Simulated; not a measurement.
# Ta4Se7, RPBE: a self-consistent calculation at fixed positions

Program: an electronic-structure code (development build), plane waves with its own PAW datasets. The cell is a crystal's, with a point defect. It was generated, and needn't be a real material.

## Input

Lengths are in Å, energies in eV and positions fractional. Keys for the starting density, mixing and convergence are left out.

```yaml
crystal:
  lattice:
    - [1.699664, 3.043781, 0.035096]
    - [-1.69981, 3.043865, -0.015242]
    - [0.374045, 0.085174, 25.791562]
  atoms:
    - { symbol: Ta, position: [0.337643, 0.354973, 0.629216] }
    - { symbol: Ta, position: [0.682803, 0.661623, 0.12921] }
    - { symbol: Ta, position: [0.347638, 0.315059, 0.881617] }
    - { symbol: Ta, position: [0.672653, 0.657435, 0.378571] }
    - { symbol: Se, position: [0.995564, 0.997758, 0.179035] }
    - { symbol: Se, position: [0.993675, 0.01899, 0.677417] }
    - { symbol: Se, position: [0.323981, 0.33934, 0.305041] }
    - { symbol: Se, position: [0.660358, 0.664811, 0.806524] }
    - { symbol: Se, position: [0.337156, 0.309079, 0.442599] }
    - { symbol: Se, position: [0.011183, 0.98841, 0.050966] }
    - { symbol: Se, position: [0.000613, 0.001842, 0.550562] }
kpoints:
  mp_grid: { grid: [6, 6, 1], shift: [0.0, 0.5, 0.0] }
magnetization:
  spin_polarized: false
scf:
  occupations: { method: fermi_dirac, width: 0.0313 }
  lower_state_search: "off"
hamiltonian:
  pseudopotentials: { kind: paw }
  xc: rpbe
basis:
  ecutwfc: 420
```

## Result

- Free energy: -78107.4586 eV per cell, -7100.6781 eV per atom (its zero depends on the PAW datasets)
- Energy extrapolated to zero smearing: -78107.4334 eV per cell
- Valence electrons: 164
- k-points at the start of the run: 18
- Spin: not polarised

Electrons near each atom are the smooth valence density's integral over a sphere (radii in Å: Ta 1.40, Se 1.40). The spheres may overlap, only waves up to 11 Å⁻¹ are summed, and the values aren't ionic charges.

| Atom | Electrons |
|---|---|
| Ta 1 | 11.46 |
| Ta 2 | 11.39 |
| Ta 3 | 10.71 |
| Ta 4 | 11.09 |
| Se 5 | 15.57 |
| Se 6 | 15.62 |
| Se 7 | 14.98 |
| Se 8 | 14.91 |
| Se 9 | 15.16 |
| Se 10 | 14.88 |
| Se 11 | 14.88 |

Long-wave Fourier components of the smooth valence density, as its integral over the cell times exp(-iG·r), in electrons:

| h k l | d, Å | Re | Im |
|---|---|---|---|
| 0 0 1 | 25.783 | -14.7 | -5.95 |
| 0 0 2 | 12.891 | -6.13 | -12.7 |
| 0 0 3 | 8.594 | -6.80 | -12.2 |
| 0 0 4 | 6.446 | -35.0 | -8.91 |
| 0 0 5 | 5.157 | 2.82 | -14.0 |
| 0 0 6 | 4.297 | 20.3 | -2.13 |
| 0 0 7 | 3.683 | 8.83 | -7.05 |
| 0 0 8 | 3.223 | -44.1 | -34.0 |
| 1 1 0 | 3.044 | 14.0 | 8.20 |
| 1 1 1 | 3.025 | 11.3 | -9.98 |
| 1 1 -1 | 3.021 | -0.81 | -17.7 |
| 0 1 0 | 2.968 | 14.6 | -10.4 |
| 1 0 0 | 2.967 | 14.4 | -8.83 |
| 1 1 2 | 2.967 | 2.27 | -34.6 |

This state isn't known to be the ground state.
